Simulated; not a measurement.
# V2Zr2Si2, a composed functional: a self-consistent calculation at fixed positions

Program: an electronic-structure code (development build), plane waves with its own PAW datasets. The cell is strained, with displaced atoms. It was generated, and needn't be a real material.

## Input

Lengths are in Å, energies in eV and positions fractional. Keys for the starting density, mixing and convergence are left out.

```yaml
crystal:
  lattice:
    - [3.586293, -0.00103, 0.002664]
    - [-0.00103, 3.595728, -0.001988]
    - [0.005199, -0.003881, 6.996918]
  atoms:
    - { symbol: V, position: [0.964301, 0.993535, 0.997134] }
    - { symbol: V, position: [0.500259, 0.550991, 0.965575] }
    - { symbol: Zr, position: [0.49719, 0.016122, 0.648194] }
    - { symbol: Zr, position: [0.933295, 0.494916, 0.337164] }
    - { symbol: Si, position: [0.505842, 0.008289, 0.258529] }
    - { symbol: Si, position: [0.966479, 0.49976, 0.739023] }
kpoints:
  mp_grid: { grid: [5, 5, 3], shift: [0.5, 0.0, 0.0] }
magnetization:
  spin_polarized: false
scf:
  occupations: { method: fermi_dirac }
  lower_state_search: "off"
hamiltonian:
  pseudopotentials: { kind: paw }
  xc: { exchange: r2scan, correlation: pbe }
basis:
  ecutwfc: 500
```

## Result

- Free energy: -15503.7885 eV per cell, -2583.9648 eV per atom (its zero depends on the PAW datasets)
- Energy extrapolated to zero smearing: -15503.7344 eV per cell
- Valence electrons: 58
- k-points at the start of the run: 38
- Spin: not polarised

Electrons near each atom are the smooth valence density's integral over a sphere (radii in Å: V 1.40, Zr 1.40, Si 1.40). The spheres may overlap, only waves up to 11 Å⁻¹ are summed, and the values aren't ionic charges.

| Atom | Electrons |
|---|---|
| V 1 | 12.65 |
| V 2 | 12.73 |
| Zr 3 | 10.31 |
| Zr 4 | 10.31 |
| Si 5 | 4.03 |
| Si 6 | 4.14 |

Long-wave Fourier components of the smooth valence density, as its integral over the cell times exp(-iG·r), in electrons:

| h k l | d, Å | Re | Im |
|---|---|---|---|
| 0 0 1 | 6.997 | 11.4 | 2.23 |
| 0 1 0 | 3.596 | 0.44 | 2.35 |
| 1 0 0 | 3.586 | -0.92 | 5.46 |
| 0 0 2 | 3.498 | 9.22 | 3.76 |
| 0 1 -1 | 3.200 | 0.51 | -2.65 |
| 0 1 1 | 3.197 | -0.14 | 9.84 |
| 1 0 1 | 3.193 | 2.79 | -8.51 |
| 1 0 -1 | 3.190 | -1.33 | 9.87 |
| 1 -1 0 | 2.540 | 3.75 | 1.14 |
| 1 1 0 | 2.538 | 3.73 | -2.12 |
| 0 1 -2 | 2.509 | 3.08 | 13.7 |
| 1 0 2 | 2.506 | -1.89 | 5.85 |
| 0 1 2 | 2.506 | 0.51 | -8.32 |
| 1 0 -2 | 2.502 | 1.71 | -4.62 |

This state isn't known to be the ground state.
